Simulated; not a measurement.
# Hg6Y4, PBE: a self-consistent calculation at fixed positions

Program: an electronic-structure code (development build), plane waves with its own PAW datasets. The cell is a known structure type with other elements put in, at an estimated volume. It was generated, and needn't be a real material.

## Input

Lengths are in Å, energies in eV and positions fractional. Keys for the starting density, mixing and convergence are left out.

```yaml
crystal:
  lattice:
    - [7.978017, 0.0, 0.0]
    - [0.0, 7.978017, 0.0]
    - [0.0, 0.0, 4.655989]
  atoms:
    - { symbol: Hg, position: [0.3714, 0.8714, 0.5] }
    - { symbol: Hg, position: [0.1286, 0.3714, 0.5] }
    - { symbol: Hg, position: [0.6286, 0.1286, 0.5] }
    - { symbol: Hg, position: [0.8714, 0.6286, 0.5] }
    - { symbol: Hg, position: [0.0, 0.0, 0.5] }
    - { symbol: Hg, position: [0.5, 0.5, 0.5] }
    - { symbol: "Y", position: [0.1734, 0.6734, 0.0] }
    - { symbol: "Y", position: [0.3266, 0.1734, 0.0] }
    - { symbol: "Y", position: [0.8266, 0.3266, 0.0] }
    - { symbol: "Y", position: [0.6734, 0.8266, 0.0] }
kpoints:
  mp_grid: { grid: [3, 3, 4], shift: [0.5, 0.5, 0.5] }
magnetization:
  spin_polarized: false
scf:
  occupations: { method: fermi_dirac, width: 0.0688 }
  lower_state_search: "off"
hamiltonian:
  pseudopotentials: { kind: paw }
  xc: pbe
basis:
  ecutwfc: 420
```

## Result

- Free energy: -98278.6835 eV per cell, -9827.8683 eV per atom (its zero depends on the PAW datasets)
- Energy extrapolated to zero smearing: -98278.6098 eV per cell
- Valence electrons: 164
- k-points at the start of the run: 6
- Spin: not polarised

Electrons near each atom are the smooth valence density's integral over a sphere (radii in Å: Hg 1.40, Y 1.40). The spheres may overlap, only waves up to 11 Å⁻¹ are summed, and the values aren't ionic charges.

| Atom | Electrons |
|---|---|
| Hg 1 | 18.62 |
| Hg 2 | 18.62 |
| Hg 3 | 18.62 |
| Hg 4 | 18.62 |
| Hg 5 | 18.48 |
| Hg 6 | 18.48 |
| Y 7 | 8.66 |
| Y 8 | 8.66 |
| Y 9 | 8.66 |
| Y 10 | 8.66 |

Long-wave Fourier components of the smooth valence density, as its integral over the cell times exp(-iG·r), in electrons:

| h k l | d, Å | Re | Im |
|---|---|---|---|
| 1 1 0 | 5.641 | -5.72 | 0.00 |
| 1 -1 0 | 5.641 | -5.72 | 0.00 |
| 0 0 1 | 4.656 | -67.0 | 0.00 |
| 0 2 0 | 3.989 | 12.1 | 0.00 |
| 2 0 0 | 3.989 | 12.1 | 0.00 |
| 1 1 1 | 3.591 | -6.74 | 0.00 |
| 1 1 -1 | 3.591 | -6.74 | 0.00 |
| 1 -1 1 | 3.591 | -6.74 | 0.00 |
| 1 -1 -1 | 3.591 | -6.74 | 0.00 |
| 1 2 0 | 3.568 | 23.3 | 0.00 |
| 1 -2 0 | 3.568 | -23.3 | 0.00 |
| 2 1 0 | 3.568 | -23.3 | 0.00 |
| 2 -1 0 | 3.568 | 23.3 | 0.00 |
| 0 2 1 | 3.029 | -34.7 | 0.00 |

This state isn't known to be the ground state.
